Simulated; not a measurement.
# Ag2Hg2Sb2S6, a composed functional: a self-consistent calculation at fixed positions

Program: an electronic-structure code (development build), plane waves with its own PAW datasets. The cell is a known structure type with other elements put in, then strained and with its atoms displaced. It was generated, and needn't be a real material.

## Input

Lengths are in Å, energies in eV and positions fractional. Keys for the starting density, mixing and convergence are left out.

```yaml
crystal:
  lattice:
    - [-7.971067, 0.209218, -0.225308]
    - [-1.215508, -5.892483, 2.801759]
    - [-1.520866, 6.076406, 3.003526]
  atoms:
    - { symbol: Ag, position: [0.751636, 0.983524, 0.029278] }
    - { symbol: Ag, position: [0.216985, 0.040329, 0.996356] }
    - { symbol: Hg, position: [0.200113, 0.712211, 0.358136] }
    - { symbol: Hg, position: [0.733453, 0.319409, 0.685686] }
    - { symbol: Sb, position: [0.719437, 0.677145, 0.373609] }
    - { symbol: Sb, position: [0.20327, 0.3698, 0.686718] }
    - { symbol: S, position: [0.566068, 0.429458, 0.460308] }
    - { symbol: S, position: [0.072702, 0.447292, 0.443334] }
    - { symbol: S, position: [0.024777, 0.193855, 0.759528] }
    - { symbol: S, position: [0.515682, 0.761959, 0.18288] }
    - { symbol: S, position: [0.542343, 0.038913, 0.79424] }
    - { symbol: S, position: [0.063796, 0.757682, 0.035401] }
kpoints:
  mp_grid: { grid: [3, 4, 4], shift: [0.0, 0.0, 0.0] }
magnetization:
  spin_polarized: false
scf:
  occupations: { method: fermi_dirac }
  lower_state_search: "off"
hamiltonian:
  pseudopotentials: { kind: paw }
  xc: { exchange: { rpbe: 0.77, slater: 0.23 }, correlation: lda }
basis:
  ecutwfc: 420
```

## Result

- Free energy: -61339.2846 eV per cell, -5111.6071 eV per atom (its zero depends on the PAW datasets)
- Energy extrapolated to zero smearing: -61339.2811 eV per cell
- Valence electrons: 144
- k-points at the start of the run: 26
- Spin: not polarised

Electrons near each atom are the smooth valence density's integral over a sphere (radii in Å: Ag 1.40, Hg 1.40, Sb 1.40, S 1.32). The spheres may overlap, only waves up to 11 Å⁻¹ are summed, and the values aren't ionic charges.

| Atom | Electrons |
|---|---|
| Ag 1 | 17.92 |
| Ag 2 | 18.02 |
| Hg 3 | 18.56 |
| Hg 4 | 18.49 |
| Sb 5 | 13.15 |
| Sb 6 | 13.65 |
| S 7 | 5.34 |
| S 8 | 5.44 |
| S 9 | 5.63 |
| S 10 | 5.27 |
| S 11 | 5.36 |
| S 12 | 5.58 |

Long-wave Fourier components of the smooth valence density, as its integral over the cell times exp(-iG·r), in electrons:

| h k l | d, Å | Re | Im |
|---|---|---|---|
| 1 0 0 | 7.303 | 8.36 | 0.34 |
| 0 1 -1 | 5.975 | 1.14 | 0.11 |
| 1 0 1 | 5.400 | -3.15 | 0.94 |
| 0 0 1 | 5.354 | 1.22 | 3.39 |
| 0 1 0 | 5.198 | 5.56 | 0.99 |
| 1 1 0 | 5.138 | 5.47 | -0.56 |
| 1 -1 1 | 4.699 | 9.84 | -2.48 |
| 1 1 -1 | 4.554 | -10.2 | 2.55 |
| 2 0 1 | 3.748 | -4.98 | 6.24 |
| 1 0 -1 | 3.702 | 7.55 | -2.65 |
| 1 -1 0 | 3.685 | -6.91 | 2.11 |
| 2 0 0 | 3.652 | -54.1 | -37.5 |
| 2 1 0 | 3.621 | -4.84 | 7.30 |
| 1 -1 2 | 3.396 | 25.5 | -9.28 |

This state isn't known to be the ground state.
